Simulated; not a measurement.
# B4Ba4Ag7Se16, r2SCAN: a self-consistent calculation at fixed positions

Program: an electronic-structure code (development build), plane waves with its own PAW datasets. The cell is a crystal's, with a point defect. It was generated, and needn't be a real material.

## Input

Lengths are in Å, energies in eV and positions fractional. Keys for the starting density, mixing and convergence are left out.

```yaml
crystal:
  lattice:
    - [-0.00497, 7.239441, 8.219766]
    - [10.393155, -3.658946, 4.138027]
    - [3.428011, 3.601095, -4.095617]
  atoms:
    - { symbol: B, position: [0.247347, 0.133597, 0.614113] }
    - { symbol: B, position: [0.254137, 0.622125, 0.094697] }
    - { symbol: B, position: [0.73868, 0.373513, 0.870001] }
    - { symbol: B, position: [0.749845, 0.865735, 0.356668] }
    - { symbol: Ba, position: [0.99651, 0.994408, 0.018658] }
    - { symbol: Ba, position: [0.99516, 0.513291, 0.518671] }
    - { symbol: Ba, position: [0.50301, 0.247489, 0.235559] }
    - { symbol: Ba, position: [0.495282, 0.755133, 0.765452] }
    - { symbol: Ag, position: [0.348218, 0.417995, 0.715073] }
    - { symbol: Ag, position: [0.330721, 0.92453, 0.232654] }
    - { symbol: Ag, position: [0.861605, 0.178642, 0.500331] }
    - { symbol: Ag, position: [0.852748, 0.671768, 0.980762] }
    - { symbol: Ag, position: [0.146629, 0.320153, 0.023803] }
    - { symbol: Ag, position: [0.146099, 0.825034, 0.519456] }
    - { symbol: Ag, position: [0.647883, 0.065803, 0.781412] }
    - { symbol: Se, position: [0.414871, 0.206052, 0.769421] }
    - { symbol: Se, position: [0.442108, 0.697518, 0.244527] }
    - { symbol: Se, position: [0.92792, 0.457631, 0.98746] }
    - { symbol: Se, position: [0.930896, 0.953349, 0.487276] }
    - { symbol: Se, position: [0.240427, 0.133724, 0.29249] }
    - { symbol: Se, position: [0.228744, 0.617864, 0.757026] }
    - { symbol: Se, position: [0.730847, 0.368311, 0.490375] }
    - { symbol: Se, position: [0.722486, 0.868421, 0.995208] }
    - { symbol: Se, position: [0.063668, 0.233475, 0.690904] }
    - { symbol: Se, position: [0.070788, 0.74624, 0.16687] }
    - { symbol: Se, position: [0.56118, 0.494595, 0.923811] }
    - { symbol: Se, position: [0.573157, 0.973546, 0.431949] }
    - { symbol: Se, position: [0.254475, 0.448927, 0.302179] }
    - { symbol: Se, position: [0.263227, 0.945023, 0.77619] }
    - { symbol: Se, position: [0.756242, 0.199473, 0.03871] }
    - { symbol: Se, position: [0.767627, 0.683121, 0.521093] }
kpoints:
  mp_grid: { grid: [2, 2, 3], shift: [0.0, 0.0, 0.5] }
magnetization:
  spin_polarized: false
scf:
  occupations: { method: fermi_dirac, width: 0.0645 }
  lower_state_search: "off"
hamiltonian:
  pseudopotentials: { kind: paw }
  xc: r2scan
total_charge: 1
basis:
  ecutwfc: 500
```

## Result

- Free energy: -165384.5081 eV per cell, -5334.9841 eV per atom (its zero depends on the PAW datasets)
- Energy extrapolated to zero smearing: -165384.3987 eV per cell
- Valence electrons: 440
- k-points at the start of the run: 8
- Spin: not polarised

Electrons near each atom are the smooth valence density's integral over a sphere (radii in Å: B 1.15, Ba 1.40, Ag 1.40, Se 1.40). The spheres may overlap, only waves up to 11 Å⁻¹ are summed, and the values aren't ionic charges.

| Atom | Electrons |
|---|---|
| B 1 | 2.40 |
| B 2 | 2.21 |
| B 3 | 2.18 |
| B 4 | 2.22 |
| Ba 5 | 7.33 |
| Ba 6 | 7.34 |
| Ba 7 | 7.33 |
| Ba 8 | 7.34 |
| Ag 9 | 17.96 |
| Ag 10 | 17.85 |
| Ag 11 | 17.97 |
| Ag 12 | 17.91 |
| Ag 13 | 17.96 |
| Ag 14 | 18.01 |
| Ag 15 | 17.96 |
| Se 16 | 15.01 |
| Se 17 | 14.83 |
| Se 18 | 14.95 |
| Se 19 | 14.95 |
| Se 20 | 15.10 |
| Se 21 | 15.03 |
| Se 22 | 14.88 |
| Se 23 | 15.00 |
| Se 24 | 15.01 |
| Se 25 | 14.96 |
| Se 26 | 14.83 |
| Se 27 | 14.91 |
| Se 28 | 14.95 |
| Se 29 | 14.97 |
| Se 30 | 14.99 |
| Se 31 | 14.86 |

Long-wave Fourier components of the smooth valence density, as its integral over the cell times exp(-iG·r), in electrons:

| h k l | d, Å | Re | Im |
|---|---|---|---|
| 0 1 0 | 11.713 | 14.6 | -6.63 |
| 1 0 0 | 10.865 | 13.6 | -16.7 |
| 1 1 0 | 8.243 | -5.69 | 13.8 |
| 1 -1 0 | 7.715 | -10.8 | 6.28 |
| 0 0 1 | 6.384 | 1.10 | 18.7 |
| 0 2 0 | 5.856 | -12.1 | 14.3 |
| 0 1 1 | 5.802 | -6.04 | -11.5 |
| 1 0 -1 | 5.796 | 5.09 | 15.0 |
| 2 0 0 | 5.433 | -54.3 | 9.95 |
| 0 1 -1 | 5.427 | -58.9 | 16.0 |
| 1 2 0 | 5.304 | 5.08 | -5.87 |
| 1 -1 -1 | 5.273 | 11.9 | -8.47 |
| 1 0 1 | 5.252 | -15.9 | -1.86 |
| 1 1 -1 | 5.121 | -15.1 | 3.58 |

This state isn't known to be the ground state.
